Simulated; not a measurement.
# Li2Mn4O8, PBE +U: a self-consistent calculation at fixed positions

Program: an electronic-structure code (development build), plane waves with its own PAW datasets. The cell is a known structure type with other elements put in, at an estimated volume. It was generated, and needn't be a real material.

## Input

Lengths are in Å, energies in eV and positions fractional. Keys for the starting density, mixing and convergence are left out.

```yaml
crystal:
  lattice:
    - [0.0, 4.16733912, 4.16733912]
    - [4.16733912, 0.0, 4.16733912]
    - [4.16733912, 4.16733912, 0.0]
  atoms:
    - { symbol: Li, position: [0.0, 0.0, 0.0] }
    - { symbol: Li, position: [0.25, 0.25, 0.25] }
    - { symbol: Mn, position: [0.625, 0.625, 0.625] }
    - { symbol: Mn, position: [0.125, 0.625, 0.625] }
    - { symbol: Mn, position: [0.625, 0.625, 0.125] }
    - { symbol: Mn, position: [0.625, 0.125, 0.625] }
    - { symbol: O, position: [0.3876, 0.3876, 0.3876] }
    - { symbol: O, position: [0.4128, 0.8624, 0.8624] }
    - { symbol: O, position: [0.3876, 0.3876, 0.8372] }
    - { symbol: O, position: [0.8624, 0.4128, 0.8624] }
    - { symbol: O, position: [0.8372, 0.3876, 0.3876] }
    - { symbol: O, position: [0.8624, 0.8624, 0.8624] }
    - { symbol: O, position: [0.3876, 0.8372, 0.3876] }
    - { symbol: O, position: [0.8624, 0.8624, 0.4128] }
kpoints:
  mp_grid: { grid: [4, 4, 4], shift: [0.0, 0.0, 0.0] }
magnetization:
  spin_polarized: true
scf:
  occupations: { method: methfessel_paxton, width: 0.1103 }
hamiltonian:
  pseudopotentials: { kind: paw }
  xc: pbe
  hubbard:
    projectors: all-electron-ortho-atomic
    sites: [{ species: Mn, l: d, u_eff: 2.53 }]
basis:
  ecutwfc: 420
```

## Result

- Free energy: -20543.8744 eV per cell, -1467.4196 eV per atom (its zero depends on the PAW datasets)
- Energy extrapolated to zero smearing: -20543.8750 eV per cell
- Valence electrons: 114
- k-points at the start of the run: 36 (the crystal's symmetry wasn't imposed)
- Spin: collinear
- Total spin moment of the cell: about 0.0 μB

Electrons near each atom are the smooth valence density's integral over a sphere (radii in Å: Li 1.40, Mn 1.40, O 0.95). The spheres may overlap, only waves up to 11 Å⁻¹ are summed, and the values aren't ionic charges. The spin moments are the program's own, from other spheres that don't overlap.

| Atom | Electrons | Spin moment, μB |
|---|---|---|
| Li 1 | 3.42 | 0.00 |
| Li 2 | 3.42 | 0.00 |
| Mn 3 | 15.15 | -3.06 |
| Mn 4 | 15.15 | -3.06 |
| Mn 5 | 15.15 | 3.06 |
| Mn 6 | 15.15 | 3.06 |
| O 7 | 5.69 | 0.01 |
| O 8 | 5.69 | 0.01 |
| O 9 | 5.69 | -0.01 |
| O 10 | 5.69 | -0.01 |
| O 11 | 5.69 | 0.01 |
| O 12 | 5.69 | 0.01 |
| O 13 | 5.69 | -0.01 |
| O 14 | 5.69 | -0.01 |

Long-wave Fourier components of the smooth valence density, as its integral over the cell times exp(-iG·r), in electrons:

| h k l | d, Å | Re | Im |
|---|---|---|---|
| 0 0 1 | 4.812 | -19.0 | 19.0 |
| 0 1 0 | 4.812 | -19.0 | 19.0 |
| 1 0 0 | 4.812 | -19.0 | 19.0 |
| 1 1 1 | 4.812 | -19.0 | -19.0 |
| 0 1 -1 | 2.947 | 4.69 | 0.00 |
| 1 0 -1 | 2.947 | 4.64 | 0.00 |
| 1 1 2 | 2.947 | 4.64 | 0.00 |
| 1 2 1 | 2.947 | 4.64 | 0.00 |
| 1 -1 0 | 2.947 | 4.64 | 0.00 |
| 2 1 1 | 2.947 | 4.69 | 0.00 |
| 0 1 2 | 2.513 | 13.7 | 13.7 |
| 0 2 1 | 2.513 | 13.7 | 13.7 |
| 1 0 2 | 2.513 | 13.7 | 13.7 |
| 1 2 2 | 2.513 | 13.7 | -13.7 |

This state isn't known to be the ground state.
